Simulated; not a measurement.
# K4Zr2, PBE: a self-consistent calculation at fixed positions

Program: an electronic-structure code (development build), plane waves with its own PAW datasets. The cell is a known structure type with other elements put in, at an estimated volume, with no exact symmetry. It was generated, and needn't be a real material.

## Input

Lengths are in Å, energies in eV and positions fractional. Keys for the starting density, mixing and convergence are left out.

```yaml
crystal:
  lattice:
    - [3.37394928, 5.85868183, -0.07433911]
    - [3.39418328, -5.87037523, 0.11323169]
    - [-0.04101347, 0.11431566, -7.0845129]
  atoms:
    - { symbol: K, position: [0.646933, 0.345749, 0.761225] }
    - { symbol: K, position: [0.347662, 0.662428, 0.249404] }
    - { symbol: Zr, position: [0.355843, 0.693413, 0.76238] }
    - { symbol: Zr, position: [0.672118, 0.3558, 0.243102] }
    - { symbol: K, position: [0.002633, 0.002074, 0.982257] }
    - { symbol: K, position: [0.989263, 0.017672, 0.489121] }
kpoints:
  mp_grid: { grid: [3, 3, 3], shift: [0.5, 0.0, 0.0] }
magnetization:
  spin_polarized: false
scf:
  occupations: { method: fermi_dirac }
  lower_state_search: "off"
hamiltonian:
  pseudopotentials: { kind: paw }
  xc: pbe
basis:
  ecutwfc: 420
```

## Result

- Free energy: -14510.2930 eV per cell, -2418.3822 eV per atom (its zero depends on the PAW datasets)
- Energy extrapolated to zero smearing: -14510.0330 eV per cell
- Valence electrons: 60
- k-points at the start of the run: 14
- Spin: not polarised

Electrons near each atom are the smooth valence density's integral over a sphere (radii in Å: K 1.40, Zr 1.40). The spheres may overlap, only waves up to 11 Å⁻¹ are summed, and the values aren't ionic charges.

| Atom | Electrons |
|---|---|
| K 1 | 7.86 |
| K 2 | 7.86 |
| Zr 3 | 9.75 |
| Zr 4 | 9.75 |
| K 5 | 7.83 |
| K 6 | 7.83 |

Long-wave Fourier components of the smooth valence density, as its integral over the cell times exp(-iG·r), in electrons:

| h k l | d, Å | Re | Im |
|---|---|---|---|
| 0 0 1 | 7.081 | 1.82 | 0.29 |
| 0 1 0 | 5.869 | -2.69 | 0.76 |
| 1 -1 0 | 5.862 | 0.41 | 0.46 |
| 1 0 0 | 5.853 | -4.52 | 1.16 |
| 1 -1 1 | 4.589 | -2.90 | -1.55 |
| 0 1 -1 | 4.578 | 2.62 | -1.66 |
| 1 0 1 | 4.525 | 2.34 | -1.49 |
| 1 0 -1 | 4.498 | -4.07 | 0.71 |
| 0 1 1 | 4.462 | -3.92 | 2.82 |
| 1 -1 -1 | 4.446 | 1.64 | -1.23 |
| 0 0 2 | 3.541 | -13.4 | 3.24 |
| 1 -2 0 | 3.389 | 34.4 | 5.26 |
| 1 1 0 | 3.384 | 34.8 | -3.66 |
| 2 -1 0 | 3.380 | 34.5 | 1.59 |

This state isn't known to be the ground state.
